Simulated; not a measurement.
# N2Ti2I2, B3LYP: a self-consistent calculation at fixed positions

Program: an electronic-structure code (development build), plane waves with its own PAW datasets. The cell matches entry 1537488 of the Crystallography Open Database, at 1.014 times its volume per atom.

## Input

Lengths are in Å, energies in eV and positions fractional. Keys for the starting density, mixing and convergence are left out.

```yaml
crystal:
  lattice:
    - [3.958941, 0.0, 0.0]
    - [0.0, 3.531002, 0.0]
    - [0.0, 0.0, 8.995767]
  atoms:
    - { symbol: "N", position: [0.0, 0.0, 0.97] }
    - { symbol: "N", position: [0.5, 0.5, 0.03] }
    - { symbol: Ti, position: [0.0, 0.5, 0.08], spin: 1.0 }
    - { symbol: Ti, position: [0.5, 0.0, 0.92], spin: 1.0 }
    - { symbol: I, position: [0.0, 0.0, 0.315] }
    - { symbol: I, position: [0.5, 0.5, 0.685] }
kpoints:
  mp_grid: { grid: [3, 3, 1], shift: [0, 0, 0] }
magnetization:
  spin_polarized: true
scf:
  occupations: { method: fermi_dirac }
hamiltonian:
  pseudopotentials: { kind: paw }
  xc: b3lyp
basis:
  ecutwfc: 420
```

## Result

The hybrid ran on the mesh above. Its free energy and density were then corrected to a 5×5×2 mesh, by adding the change that a BLYP run showed between the two meshes.

- Free energy: -20845.1990 eV per cell, -3474.1998 eV per atom (its zero depends on the PAW datasets)
- Valence electrons: 68
- k-points at the start of the run: 4
- Spin: collinear, with every site's spin moment under 0.01 μB

Electrons near each atom are the smooth valence density's integral over a sphere (radii in Å: N 1.02, Ti 1.40, I 1.40). The spheres may overlap, only waves up to 11 Å⁻¹ are summed, and the values aren't ionic charges.

| Atom | Electrons |
|---|---|
| N 1 | 5.04 |
| N 2 | 5.04 |
| Ti 3 | 11.42 |
| Ti 4 | 11.42 |
| I 5 | 15.21 |
| I 6 | 15.21 |

Long-wave Fourier components of the smooth valence density, as its integral over the cell times exp(-iG·r), in electrons:

| h k l | d, Å | Re | Im |
|---|---|---|---|
| 0 0 1 | 8.996 | 16.3 | 0.00 |
| 0 0 2 | 4.498 | -0.31 | 0.00 |
| 1 0 1 | 3.624 | 0.00 | -27.8 |
| 1 0 -1 | 3.624 | 0.00 | 27.8 |
| 0 1 1 | 3.287 | 0.00 | -11.3 |
| 0 1 -1 | 3.287 | 0.00 | 11.3 |
| 0 0 3 | 2.999 | 25.9 | 0.00 |
| 1 0 2 | 2.972 | 0.00 | 5.08 |
| 1 0 -2 | 2.972 | 0.00 | -5.08 |
| 0 1 2 | 2.777 | 0.00 | 27.6 |
| 0 1 -2 | 2.777 | 0.00 | -27.6 |
| 1 1 0 | 2.635 | 11.4 | 0.00 |
| 1 -1 0 | 2.635 | 11.4 | 0.00 |
| 1 1 1 | 2.529 | -11.8 | 0.00 |

This state isn't known to be the ground state. A hybrid can settle in a wrong state on a partly filled d or f shell, so these values are doubtful.
